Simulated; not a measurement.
# N8, PBE: a self-consistent calculation at fixed positions

Program: an electronic-structure code (development build), plane waves with its own PAW datasets. The cell is strained, with displaced atoms. It was generated, and needn't be a real material.

## Input

Lengths are in Å, energies in eV and positions fractional. Keys for the starting density, mixing and convergence are left out.

```yaml
crystal:
  lattice:
    - [5.50394714, -0.02914262, 0.05873039]
    - [-0.02914262, 5.58021634, -0.06823093]
    - [0.05873039, -0.06823093, 5.71684322]
  atoms:
    - { symbol: "N", position: [0.04350205, 0.04374783, 0.02940597] }
    - { symbol: "N", position: [0.4373786, 0.93278321, 0.5668895] }
    - { symbol: "N", position: [0.5642116, 0.44967605, 0.94275642] }
    - { symbol: "N", position: [0.93201381, 0.54395011, 0.44915389] }
    - { symbol: "N", position: [0.93252463, 0.94769698, 0.94403598] }
    - { symbol: "N", position: [0.54508665, 0.05385506, 0.44040517] }
    - { symbol: "N", position: [0.44210046, 0.54762176, 0.0590716] }
    - { symbol: "N", position: [0.0563502, 0.42906958, 0.55069382] }
kpoints:
  mp_grid: { grid: [3, 3, 3], shift: [0.0, 0.0, 0.0] }
magnetization:
  spin_polarized: false
scf:
  occupations: { method: fermi_dirac, width: 0.0921 }
  lower_state_search: "off"
hamiltonian:
  pseudopotentials: { kind: paw }
  xc: pbe
basis:
  ecutwfc: 420
```

## Result

- Free energy: -3069.2781 eV per cell, -383.6598 eV per atom (its zero depends on the PAW datasets)
- Energy extrapolated to zero smearing: -3069.2781 eV per cell
- Valence electrons: 40
- k-points at the start of the run: 14
- Spin: not polarised

Electrons near each atom are the smooth valence density's integral over a sphere (radii in Å: N 1.02). The spheres may overlap, only waves up to 11 Å⁻¹ are summed, and the values aren't ionic charges.

| Atom | Electrons |
|---|---|
| N 1 | 6.18 |
| N 2 | 5.33 |
| N 3 | 5.61 |
| N 4 | 5.44 |
| N 5 | 6.18 |
| N 6 | 5.33 |
| N 7 | 5.61 |
| N 8 | 5.44 |

Long-wave Fourier components of the smooth valence density, as its integral over the cell times exp(-iG·r), in electrons:

| h k l | d, Å | Re | Im |
|---|---|---|---|
| 0 0 1 | 5.715 | 0.27 | 0.84 |
| 0 1 0 | 5.579 | -0.01 | -0.20 |
| 1 0 0 | 5.503 | -0.05 | 0.62 |
| 0 1 -1 | 4.041 | 0.60 | -0.41 |
| 1 0 1 | 4.006 | 0.35 | 1.22 |
| 0 1 1 | 3.945 | 0.46 | 1.20 |
| 1 -1 0 | 3.938 | 0.43 | 0.38 |
| 1 0 -1 | 3.923 | 0.16 | 0.17 |
| 1 1 0 | 3.898 | 0.41 | -0.95 |
| 1 -1 1 | 3.292 | 22.6 | 0.44 |
| 1 1 -1 | 3.223 | 21.9 | 1.22 |
| 1 1 1 | 3.217 | 23.3 | 1.88 |
| 1 -1 -1 | 3.195 | 22.4 | -0.38 |
| 0 0 2 | 2.857 | 19.0 | 0.65 |

This state isn't known to be the ground state.
